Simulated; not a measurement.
# Ir3Y3Br3, a composed functional: a self-consistent calculation at fixed positions

Program: an electronic-structure code (development build), plane waves with its own PAW datasets. The cell is a known structure type with other elements put in, at an estimated volume. It was generated, and needn't be a real material.

## Input

Lengths are in Å, energies in eV and positions fractional. Keys for the starting density, mixing and convergence are left out.

```yaml
crystal:
  lattice:
    - [7.862858, 0.0, 0.0]
    - [-3.931429, 6.809439, 0.0]
    - [0.0, 0.0, 3.932503]
  atoms:
    - { symbol: Ir, position: [0.0, 0.0, 0.5] }
    - { symbol: "Y", position: [0.602, 0.0, 0.5] }
    - { symbol: "Y", position: [0.398, 0.398, 0.5] }
    - { symbol: "Y", position: [0.0, 0.602, 0.5] }
    - { symbol: Br, position: [0.265, 0.0, 0.0] }
    - { symbol: Br, position: [0.735, 0.735, 0.0] }
    - { symbol: Br, position: [0.0, 0.265, 0.0] }
    - { symbol: Ir, position: [0.3333, 0.6667, 0.0] }
    - { symbol: Ir, position: [0.6667, 0.3333, 0.0] }
kpoints:
  mp_grid: { grid: [2, 2, 3], shift: [0, 0, 0] }
magnetization:
  spin_polarized: false
scf:
  occupations: { method: gaussian, width: 0.0196 }
hamiltonian:
  pseudopotentials: { kind: paw }
  xc: { exchange: pbe, correlation: pbe, exx: { coeff: 0.295 } }
basis:
  ecutwfc: 420
```

## Result

The hybrid ran on the mesh above. Its free energy and density were then corrected to a 3×3×5 mesh, by adding the change that a PBE run showed between the two meshes.

- Free energy: -55713.7209 eV per cell, -6190.4134 eV per atom (its zero depends on the PAW datasets)
- Valence electrons: 105
- k-points at the start of the run: 6
- Spin: not polarised

Electrons near each atom are the smooth valence density's integral over a sphere (radii in Å: Ir 1.40, Y 1.40, Br 1.40). The spheres may overlap, only waves up to 11 Å⁻¹ are summed, and the values aren't ionic charges.

| Atom | Electrons |
|---|---|
| Ir 1 | 15.81 |
| Y 2 | 8.67 |
| Y 3 | 8.67 |
| Y 4 | 8.67 |
| Br 5 | 6.09 |
| Br 6 | 6.08 |
| Br 7 | 6.09 |
| Ir 8 | 15.88 |
| Ir 9 | 15.88 |

Long-wave Fourier components of the smooth valence density, as its integral over the cell times exp(-iG·r), in electrons:

| h k l | d, Å | Re | Im |
|---|---|---|---|
| 0 1 0 | 6.809 | -0.86 | 0.00 |
| 1 0 0 | 6.809 | -0.86 | 0.00 |
| 1 -1 0 | 6.809 | -0.88 | 0.00 |
| 0 0 1 | 3.933 | 4.70 | 0.00 |
| 1 1 0 | 3.931 | 23.8 | 5.62 |
| 1 -2 0 | 3.931 | 23.8 | 5.62 |
| 2 -1 0 | 3.931 | 23.8 | -5.62 |
| 0 1 1 | 3.405 | -16.1 | 0.00 |
| 0 1 -1 | 3.405 | -16.1 | 0.00 |
| 1 0 1 | 3.405 | -16.1 | 0.00 |
| 1 0 -1 | 3.405 | -16.1 | 0.00 |
| 1 -1 1 | 3.405 | -16.2 | 0.00 |
| 1 -1 -1 | 3.405 | -16.2 | 0.00 |
| 0 2 0 | 3.405 | 5.90 | 0.00 |

This state isn't known to be the ground state.
